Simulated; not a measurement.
# Pb4B7, revPBE: a self-consistent calculation at fixed positions

Program: an electronic-structure code (development build), plane waves with its own PAW datasets. The cell is a crystal's, with a point defect. It was generated, and needn't be a real material.

## Input

Lengths are in Å, energies in eV and positions fractional. Keys for the starting density, mixing and convergence are left out.

```yaml
crystal:
  lattice:
    - [5.539757, 3.042486, 0.057579]
    - [-1.713126, 2.811327, 0.015167]
    - [1.967997, 3.003639, 9.046615]
  atoms:
    - { symbol: Pb, position: [0.045122, 0.374073, 0.249306] }
    - { symbol: Pb, position: [0.537408, 0.871025, 0.249543] }
    - { symbol: Pb, position: [0.45751, 0.120103, 0.750498] }
    - { symbol: Pb, position: [0.956895, 0.630826, 0.75404] }
    - { symbol: B, position: [0.896348, 0.233684, 0.548335] }
    - { symbol: B, position: [0.317483, 0.992852, 0.053537] }
    - { symbol: B, position: [0.809958, 0.47668, 0.04905] }
    - { symbol: B, position: [0.195692, 0.513251, 0.94942] }
    - { symbol: B, position: [0.685357, 0.031377, 0.957846] }
    - { symbol: B, position: [0.109453, 0.778783, 0.453235] }
    - { symbol: B, position: [0.61202, 0.267824, 0.452687] }
kpoints:
  mp_grid: { grid: [3, 6, 2], shift: [0.5, 0.0, 0.5] }
magnetization:
  spin_polarized: false
scf:
  occupations: { method: fermi_dirac }
  lower_state_search: "off"
hamiltonian:
  pseudopotentials: { kind: paw }
  xc: revpbe
basis:
  ecutwfc: 420
```

## Result

- Free energy: -48749.5640 eV per cell, -4431.7785 eV per atom (its zero depends on the PAW datasets)
- Energy extrapolated to zero smearing: -48749.4780 eV per cell
- Valence electrons: 77
- k-points at the start of the run: 18
- Spin: not polarised

Electrons near each atom are the smooth valence density's integral over a sphere (radii in Å: Pb 1.40, B 1.15). The spheres may overlap, only waves up to 11 Å⁻¹ are summed, and the values aren't ionic charges.

| Atom | Electrons |
|---|---|
| Pb 1 | 12.07 |
| Pb 2 | 12.05 |
| Pb 3 | 12.03 |
| Pb 4 | 12.05 |
| B 5 | 2.41 |
| B 6 | 2.42 |
| B 7 | 2.42 |
| B 8 | 2.38 |
| B 9 | 2.44 |
| B 10 | 2.36 |
| B 11 | 2.20 |

Long-wave Fourier components of the smooth valence density, as its integral over the cell times exp(-iG·r), in electrons:

| h k l | d, Å | Re | Im |
|---|---|---|---|
| 0 0 1 | 9.009 | 3.08 | -0.94 |
| 1 0 1 | 5.993 | -2.82 | -0.54 |
| 1 0 0 | 5.923 | 1.57 | 0.97 |
| 0 0 2 | 4.504 | -28.7 | 1.35 |
| 1 0 2 | 4.393 | 2.05 | 1.19 |
| 1 0 -1 | 4.311 | -0.74 | -1.72 |
| 0 1 1 | 3.241 | -0.19 | 1.62 |
| 0 1 0 | 3.230 | 0.54 | -1.31 |
| 2 0 1 | 3.156 | -20.3 | 1.32 |
| 1 0 3 | 3.155 | -1.62 | 0.49 |
| 1 0 -2 | 3.104 | 0.42 | 1.41 |
| 0 0 3 | 3.003 | 0.01 | -1.10 |
| 2 0 2 | 2.997 | -24.2 | -0.89 |
| 1 -1 0 | 2.972 | -18.9 | -1.06 |

This state isn't known to be the ground state.
